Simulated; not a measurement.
# Mn4Si4, r2SCAN: a self-consistent calculation at fixed positions

Program: an electronic-structure code (development build), plane waves with its own PAW datasets. The cell is strained, with displaced atoms. It was generated, and needn't be a real material.

## Input

Lengths are in Å, energies in eV and positions fractional. Keys for the starting density, mixing and convergence are left out.

```yaml
crystal:
  lattice:
    - [4.521917, -0.063754, -0.078819]
    - [-0.063754, 4.659112, 0.052199]
    - [-0.078819, 0.052199, 4.644954]
  atoms:
    - { symbol: Mn, position: [0.157523, 0.144311, 0.137236] }
    - { symbol: Mn, position: [0.353165, 0.867938, 0.663498] }
    - { symbol: Mn, position: [0.65756, 0.364629, 0.896992] }
    - { symbol: Mn, position: [0.884472, 0.643183, 0.347838] }
    - { symbol: Si, position: [0.829533, 0.856957, 0.804064] }
    - { symbol: Si, position: [0.615492, 0.143509, 0.363749] }
    - { symbol: Si, position: [0.329992, 0.65333, 0.138849] }
    - { symbol: Si, position: [0.149303, 0.357676, 0.641254] }
kpoints:
  mp_grid: { grid: [4, 4, 4], shift: [0.0, 0.0, 0.0] }
magnetization:
  spin_polarized: false
scf:
  occupations: { method: cold, width: 0.0875 }
  lower_state_search: "off"
hamiltonian:
  pseudopotentials: { kind: paw }
  xc: r2scan
basis:
  ecutwfc: 500
```

## Result

- Free energy: -18172.2460 eV per cell, -2271.5307 eV per atom (its zero depends on the PAW datasets)
- Energy extrapolated to zero smearing: -18172.2453 eV per cell
- Valence electrons: 76
- k-points at the start of the run: 36
- Spin: not polarised

Electrons near each atom are the smooth valence density's integral over a sphere (radii in Å: Mn 1.40, Si 1.40). The spheres may overlap, only waves up to 11 Å⁻¹ are summed, and the values aren't ionic charges.

| Atom | Electrons |
|---|---|
| Mn 1 | 15.03 |
| Mn 2 | 15.21 |
| Mn 3 | 14.96 |
| Mn 4 | 15.07 |
| Si 5 | 3.85 |
| Si 6 | 3.84 |
| Si 7 | 3.84 |
| Si 8 | 3.79 |

Long-wave Fourier components of the smooth valence density, as its integral over the cell times exp(-iG·r), in electrons:

| h k l | d, Å | Re | Im |
|---|---|---|---|
| 0 1 0 | 4.657 | 0.24 | -0.10 |
| 0 0 1 | 4.642 | 3.80 | -1.02 |
| 1 0 0 | 4.519 | 1.45 | -2.04 |
| 0 1 1 | 3.324 | -3.22 | -16.5 |
| 1 0 -1 | 3.294 | -2.71 | 19.7 |
| 1 -1 0 | 3.288 | -2.65 | -21.1 |
| 0 1 -1 | 3.252 | 0.18 | -21.6 |
| 1 1 0 | 3.200 | -1.97 | -18.0 |
| 1 0 1 | 3.184 | -1.81 | -16.7 |
| 1 -1 -1 | 2.735 | 12.0 | 14.2 |
| 1 1 -1 | 2.646 | 7.62 | -19.2 |
| 1 -1 1 | 2.634 | 6.78 | -17.6 |
| 1 1 1 | 2.623 | 14.2 | 12.6 |
| 0 2 0 | 2.329 | -6.17 | 0.36 |

This state isn't known to be the ground state.
